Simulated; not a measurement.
# Si2CaCu2, PBE: a self-consistent calculation at fixed positions

Program: an electronic-structure code (development build), plane waves with its own PAW datasets. The cell is strained, with displaced atoms. It was generated, and needn't be a real material.

## Input

Lengths are in Å, energies in eV and positions fractional. Keys for the starting density, mixing and convergence are left out.

```yaml
crystal:
  lattice:
    - [0.002809, 4.101538, -0.007784]
    - [4.107157, 0.002809, -0.013206]
    - [2.071327, 2.061806, -5.071772]
  atoms:
    - { symbol: Si, position: [0.371877, 0.329606, 0.247421] }
    - { symbol: Si, position: [0.595236, 0.633253, 0.768609] }
    - { symbol: Ca, position: [0.01135, 0.002162, 0.991437] }
    - { symbol: Cu, position: [0.726707, 0.221018, 0.512548] }
    - { symbol: Cu, position: [0.223403, 0.72262, 0.507122] }
kpoints:
  mp_grid: { grid: [5, 5, 4], shift: [0.5, 0.0, 0.5] }
magnetization:
  spin_polarized: false
scf:
  occupations: { method: gaussian, width: 0.0114 }
  lower_state_search: "off"
hamiltonian:
  pseudopotentials: { kind: paw }
  xc: pbe
basis:
  ecutwfc: 420
```

## Result

- Free energy: -16340.6189 eV per cell, -3268.1238 eV per atom (its zero depends on the PAW datasets)
- Energy extrapolated to zero smearing: -16340.6189 eV per cell
- Valence electrons: 56
- k-points at the start of the run: 50
- Spin: not polarised

Electrons near each atom are the smooth valence density's integral over a sphere (radii in Å: Si 1.40, Ca 1.40, Cu 1.40). The spheres may overlap, only waves up to 11 Å⁻¹ are summed, and the values aren't ionic charges.

| Atom | Electrons |
|---|---|
| Si 1 | 3.46 |
| Si 2 | 3.51 |
| Ca 3 | 8.53 |
| Cu 4 | 18.68 |
| Cu 5 | 18.66 |

Long-wave Fourier components of the smooth valence density, as its integral over the cell times exp(-iG·r), in electrons:

| h k l | d, Å | Re | Im |
|---|---|---|---|
| 0 0 1 | 5.061 | -26.1 | 2.53 |
| 0 1 1 | 3.814 | 3.94 | 0.10 |
| 1 0 1 | 3.806 | 3.27 | -0.35 |
| 0 1 0 | 3.797 | 4.76 | -0.31 |
| 1 0 0 | 3.796 | 4.21 | -0.72 |
| 1 1 1 | 2.904 | -20.3 | -7.57 |
| 1 -1 0 | 2.900 | -21.4 | 0.25 |
| 0 1 2 | 2.615 | 4.71 | 0.43 |
| 1 0 2 | 2.611 | 6.99 | 0.21 |
| 1 0 -1 | 2.601 | 5.77 | -0.47 |
| 0 1 -1 | 2.599 | 5.25 | -0.32 |
| 0 0 2 | 2.531 | 30.0 | -2.65 |
| 1 1 2 | 2.527 | 31.0 | 5.70 |
| 1 -1 -1 | 2.518 | 31.6 | 0.59 |

This state isn't known to be the ground state.
